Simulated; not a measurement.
# Ag8Se4, PBE: a self-consistent calculation at fixed positions

Program: an electronic-structure code (development build), plane waves with its own PAW datasets. The cell is a crystal's, with a point defect. It was generated, and needn't be a real material.

## Input

Lengths are in Å, energies in eV and positions fractional. Keys for the starting density, mixing and convergence are left out.

```yaml
crystal:
  lattice:
    - [4.360535, 0.069638, 0.045352]
    - [0.114061, 6.889779, -0.064642]
    - [-1.257475, -0.093749, 8.204467]
  atoms:
    - { symbol: Ag, position: [0.748323, 0.019104, 0.309821] }
    - { symbol: Ag, position: [0.729839, 0.522346, 0.191572] }
    - { symbol: Ag, position: [0.243955, 0.974837, 0.692411] }
    - { symbol: Ag, position: [0.26498, 0.487823, 0.812804] }
    - { symbol: Ag, position: [0.28872, 0.31923, 0.434778] }
    - { symbol: Ag, position: [0.202153, 0.819591, 0.060322] }
    - { symbol: Se, position: [0.704113, 0.677489, 0.563499] }
    - { symbol: Ag, position: [0.792773, 0.177795, 0.932786] }
    - { symbol: Se, position: [0.347324, 0.234608, 0.133071] }
    - { symbol: Se, position: [0.136775, 0.745616, 0.366418] }
    - { symbol: Se, position: [0.628074, 0.75698, 0.863809] }
    - { symbol: Ag, position: [0.863248, 0.258027, 0.634212] }
kpoints:
  mp_grid: { grid: [4, 3, 3], shift: [0.0, 0.5, 0.5] }
magnetization:
  spin_polarized: false
scf:
  occupations: { method: fermi_dirac }
  lower_state_search: "off"
hamiltonian:
  pseudopotentials: { kind: paw }
  xc: pbe
basis:
  ecutwfc: 420
```

## Result

- Free energy: -82598.4391 eV per cell, -6883.2033 eV per atom (its zero depends on the PAW datasets)
- Energy extrapolated to zero smearing: -82598.4012 eV per cell
- Valence electrons: 216
- k-points at the start of the run: 19
- Spin: not polarised

Electrons near each atom are the smooth valence density's integral over a sphere (radii in Å: Ag 1.40, Se 1.40). The spheres may overlap, only waves up to 11 Å⁻¹ are summed, and the values aren't ionic charges.

| Atom | Electrons |
|---|---|
| Ag 1 | 18.03 |
| Ag 2 | 17.96 |
| Ag 3 | 18.03 |
| Ag 4 | 18.01 |
| Ag 5 | 17.99 |
| Ag 6 | 17.98 |
| Se 7 | 14.83 |
| Ag 8 | 17.98 |
| Se 9 | 15.04 |
| Se 10 | 15.02 |
| Se 11 | 15.11 |
| Ag 12 | 18.16 |

Long-wave Fourier components of the smooth valence density, as the integral over the cell of the density times exp(-iG·r), in electrons:

| h k l | d, Å | Re | Im |
|---|---|---|---|
| 0 0 1 | 8.216 | 1.05 | 1.70 |
| 0 1 0 | 6.886 | 1.88 | -3.45 |
| 0 1 -1 | 5.327 | 1.47 | 4.22 |
| 0 1 1 | 5.230 | 4.95 | 4.14 |
| 1 0 0 | 4.316 | 0.34 | -1.93 |
| 0 0 2 | 4.108 | -10.2 | 1.31 |
| 1 0 -1 | 4.063 | -13.3 | -1.79 |
| 1 1 0 | 3.706 | 12.2 | -2.11 |
| 1 0 1 | 3.617 | -6.00 | 0.36 |
| 1 -1 0 | 3.609 | 4.27 | 2.75 |
| 1 1 -1 | 3.558 | -11.6 | -5.06 |
| 0 1 -2 | 3.557 | 9.86 | -1.03 |
| 0 1 2 | 3.499 | -9.37 | -2.11 |
| 1 -1 -1 | 3.444 | 14.8 | 3.47 |

This state isn't known to be the ground state.
